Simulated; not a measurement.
# C2N4, revPBE: a self-consistent calculation at fixed positions

Program: an electronic-structure code (development build), plane waves with its own PAW datasets. The cell is a known structure type with other elements put in, at an estimated volume. It was generated, and needn't be a real material.

## Input

Lengths are in Å, energies in eV and positions fractional. Keys for the starting density, mixing and convergence are left out.

```yaml
crystal:
  lattice:
    - [0.0, 3.593778, 0.0]
    - [3.593778, 0.0, 0.0]
    - [1.796889, 1.796889, -2.994174]
  atoms:
    - { symbol: C, position: [0.0, 0.0, 0.0] }
    - { symbol: C, position: [0.75, 0.25, 0.5] }
    - { symbol: "N", position: [0.375, 0.339, 0.75] }
    - { symbol: "N", position: [0.661, 0.125, 0.25] }
    - { symbol: "N", position: [0.875, 0.911, 0.75] }
    - { symbol: "N", position: [0.089, 0.625, 0.25] }
kpoints:
  mp_grid: { grid: [6, 6, 6], shift: [0.0, 0.0, 0.5] }
magnetization:
  spin_polarized: false
scf:
  occupations: { method: fermi_dirac }
  lower_state_search: "off"
hamiltonian:
  pseudopotentials: { kind: paw }
  xc: revpbe
basis:
  ecutwfc: 420
```

## Result

- Free energy: -2034.1750 eV per cell, -339.0292 eV per atom (its zero depends on the PAW datasets)
- Energy extrapolated to zero smearing: -2034.1327 eV per cell
- Valence electrons: 28
- k-points at the start of the run: 28
- Spin: not polarised

Electrons near each atom are the smooth valence density's integral over a sphere (radii in Å: C 1.06, N 1.02). The spheres may overlap, only waves up to 11 Å⁻¹ are summed, and the values aren't ionic charges.

| Atom | Electrons |
|---|---|
| C 1 | 5.57 |
| C 2 | 5.57 |
| N 3 | 5.29 |
| N 4 | 5.29 |
| N 5 | 5.29 |
| N 6 | 5.29 |

Long-wave Fourier components of the smooth valence density, as its integral over the cell times exp(-iG·r), in electrons:

| h k l | d, Å | Re | Im |
|---|---|---|---|
| 0 1 0 | 3.082 | 3.18 | -3.18 |
| 0 1 1 | 3.082 | 3.18 | 3.18 |
| 1 0 0 | 3.082 | 3.18 | 3.18 |
| 1 0 1 | 3.082 | 3.18 | -3.18 |
| 1 1 0 | 1.938 | 2.35 | 7.70 |
| 1 1 2 | 1.938 | 2.35 | -7.70 |
| 1 -1 1 | 1.938 | 2.35 | 7.70 |
| 1 -1 -1 | 1.938 | 2.35 | -7.70 |
| 0 2 1 | 1.797 | -4.52 | 0.00 |
| 2 0 1 | 1.797 | -4.52 | 0.00 |
| 0 1 2 | 1.745 | 0.39 | -0.39 |
| 0 1 -1 | 1.745 | 0.39 | 0.39 |
| 1 0 2 | 1.745 | 0.39 | 0.39 |
| 1 0 -1 | 1.745 | 0.39 | -0.39 |

This state isn't known to be the ground state.
